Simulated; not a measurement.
# Sr4F4Bi4S8, PBE: a self-consistent calculation at fixed positions

Program: an electronic-structure code (development build), plane waves with its own PAW datasets. The cell is a slab in vacuum. It was generated, and needn't be a real material.

## Input

Lengths are in Å, energies in eV and positions fractional. Keys for the starting density, mixing and convergence are left out.

```yaml
crystal:
  lattice:
    - [4.183978, 0.0, 0.0]
    - [0.388525, -13.882836, 0.0]
    - [0.0, 0.0, 23.67490618]
  atoms:
    - { symbol: Sr, position: [0.25529, 0.086194, 0.3799334] }
    - { symbol: Sr, position: [0.350081, 0.109419, 0.55076618] }
    - { symbol: Sr, position: [0.80627, 0.907721, 0.46450418] }
    - { symbol: Sr, position: [0.886485, 0.91649, 0.62479145] }
    - { symbol: F, position: [0.708008, 0.980204, 0.37439766] }
    - { symbol: F, position: [0.74388, 0.026652, 0.54410191] }
    - { symbol: F, position: [0.351178, 0.028961, 0.45608406] }
    - { symbol: F, position: [0.455349, 0.01887, 0.61705531] }
    - { symbol: Bi, position: [0.299277, 0.647928, 0.35902993] }
    - { symbol: Bi, position: [0.301913, 0.65007, 0.55532422] }
    - { symbol: Bi, position: [0.740295, 0.372999, 0.45441839] }
    - { symbol: Bi, position: [0.847781, 0.415017, 0.64097007] }
    - { symbol: S, position: [0.232598, 0.391452, 0.36979094] }
    - { symbol: S, position: [0.25106, 0.410677, 0.54412026] }
    - { symbol: S, position: [0.892078, 0.636571, 0.46890819] }
    - { symbol: S, position: [0.905684, 0.638113, 0.63081563] }
    - { symbol: S, position: [0.296724, 0.814077, 0.37765477] }
    - { symbol: S, position: [0.31068, 0.832639, 0.54132446] }
    - { symbol: S, position: [0.869565, 0.202594, 0.47133685] }
    - { symbol: S, position: [0.767048, 0.240961, 0.62545868] }
kpoints:
  mp_grid: { grid: [4, 2, 1], shift: [0.0, 0.0, 0.0] }
magnetization:
  spin_polarized: false
scf:
  occupations: { method: fermi_dirac }
  lower_state_search: "off"
hamiltonian:
  pseudopotentials: { kind: paw }
  xc: pbe
efield:
  axis: 3
  dipole_correction: true
basis:
  ecutwfc: 420
```

## Result

- Free energy: -74227.5673 eV per cell, -3711.3784 eV per atom (its zero depends on the PAW datasets)
- Energy extrapolated to zero smearing: -74227.4872 eV per cell
- Valence electrons: 176
- k-points at the start of the run: 6
- Spin: not polarised

Electrons near each atom are the smooth valence density's integral over a sphere (radii in Å: Sr 1.40, F 0.96, Bi 1.40, S 1.32). The spheres may overlap, only waves up to 11 Å⁻¹ are summed, and the values aren't ionic charges.

| Atom | Electrons |
|---|---|
| Sr 1 | 8.21 |
| Sr 2 | 8.43 |
| Sr 3 | 8.04 |
| Sr 4 | 8.02 |
| F 5 | 6.70 |
| F 6 | 6.81 |
| F 7 | 6.78 |
| F 8 | 6.78 |
| Bi 9 | 12.68 |
| Bi 10 | 12.74 |
| Bi 11 | 12.63 |
| Bi 12 | 12.63 |
| S 13 | 5.06 |
| S 14 | 5.09 |
| S 15 | 5.12 |
| S 16 | 5.26 |
| S 17 | 5.30 |
| S 18 | 5.40 |
| S 19 | 5.35 |
| S 20 | 5.21 |

Long-wave Fourier components of the smooth valence density, as the integral over the cell of the density times exp(-iG·r), in electrons:

| h k l | d, Å | Re | Im |
|---|---|---|---|
| 0 0 1 | 23.675 | -143 | 2.72 |
| 0 1 0 | 13.883 | 9.46 | 3.24 |
| 0 1 1 | 11.976 | -4.14 | -4.93 |
| 0 1 -1 | 11.976 | -17.4 | 1.92 |
| 0 0 2 | 11.838 | 66.3 | -4.58 |
| 0 1 2 | 9.008 | 6.83 | 1.66 |
| 0 1 -2 | 9.008 | 17.2 | -6.25 |
| 0 0 3 | 7.892 | 6.83 | 5.13 |
| 0 2 0 | 6.941 | 22.4 | -1.40 |
| 0 1 3 | 6.861 | -13.5 | 4.03 |
| 0 1 -3 | 6.861 | -3.42 | 6.25 |
| 0 2 1 | 6.661 | -24.5 | 5.87 |
| 0 2 -1 | 6.661 | -11.3 | -2.47 |
| 0 2 2 | 5.988 | 10.8 | -7.06 |

This state isn't known to be the ground state.
